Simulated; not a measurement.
# Zn5Ho, PBE: a self-consistent calculation at fixed positions

Program: an electronic-structure code (development build), plane waves with its own PAW datasets. The cell is a known structure type with other elements put in, at an estimated volume. It was generated, and needn't be a real material.

## Input

Lengths are in Å, energies in eV and positions fractional. Keys for the starting density, mixing and convergence are left out.

```yaml
crystal:
  lattice:
    - [5.287547, 0.0, 0.0]
    - [-2.643774, 4.579153, 0.0]
    - [0.0, 0.0, 4.179379]
  atoms:
    - { symbol: Zn, position: [0.3333, 0.6667, 0.0] }
    - { symbol: Zn, position: [0.6666, 0.3333, 0.0] }
    - { symbol: Zn, position: [0.5, 0.0, 0.5] }
    - { symbol: Zn, position: [0.5, 0.5, 0.5] }
    - { symbol: Zn, position: [0.0, 0.5, 0.5] }
    - { symbol: Ho, position: [0.0, 0.0, 0.0] }
kpoints:
  mp_grid: { grid: [4, 4, 4], shift: [0.0, 0.0, 0.5] }
magnetization:
  spin_polarized: false
scf:
  occupations: { method: fermi_dirac }
  lower_state_search: "off"
hamiltonian:
  pseudopotentials: { kind: paw }
  xc: pbe
basis:
  ecutwfc: 420
```

## Result

- Free energy: -27913.7814 eV per cell, -4652.2969 eV per atom (its zero depends on the PAW datasets)
- Energy extrapolated to zero smearing: -27913.4238 eV per cell
- Valence electrons: 81
- k-points at the start of the run: 14
- Spin: not polarised

Electrons near each atom are the smooth valence density's integral over a sphere (radii in Å: Zn 1.40, Ho 1.40). The spheres may overlap, only waves up to 11 Å⁻¹ are summed, and the values aren't ionic charges.

| Atom | Electrons |
|---|---|
| Zn 1 | 11.51 |
| Zn 2 | 11.51 |
| Zn 3 | 11.49 |
| Zn 4 | 11.49 |
| Zn 5 | 11.49 |
| Ho 6 | 18.92 |

Long-wave Fourier components of the smooth valence density, as the integral over the cell of the density times exp(-iG·r), in electrons:

| h k l | d, Å | Re | Im |
|---|---|---|---|
| 0 1 0 | 4.579 | -3.29 | 0.00 |
| 1 -1 0 | 4.579 | -3.30 | 0.00 |
| 1 0 0 | 4.579 | -3.30 | 0.00 |
| 0 0 1 | 4.179 | 6.46 | 0.00 |
| 0 1 1 | 3.087 | 13.8 | 0.00 |
| 0 1 -1 | 3.087 | 13.8 | 0.00 |
| 1 0 1 | 3.087 | 13.8 | 0.00 |
| 1 0 -1 | 3.087 | 13.8 | 0.00 |
| 1 -1 1 | 3.087 | 13.8 | 0.00 |
| 1 -1 -1 | 3.087 | 13.8 | 0.00 |
| 1 -2 0 | 2.644 | 20.1 | 0.00 |
| 1 1 0 | 2.644 | 20.1 | 0.00 |
| 2 -1 0 | 2.644 | 20.1 | 0.01 |
| 0 2 0 | 2.290 | 25.0 | 0.00 |

This state isn't known to be the ground state. Spin polarisation was switched off, and a magnetic state may lie much lower.
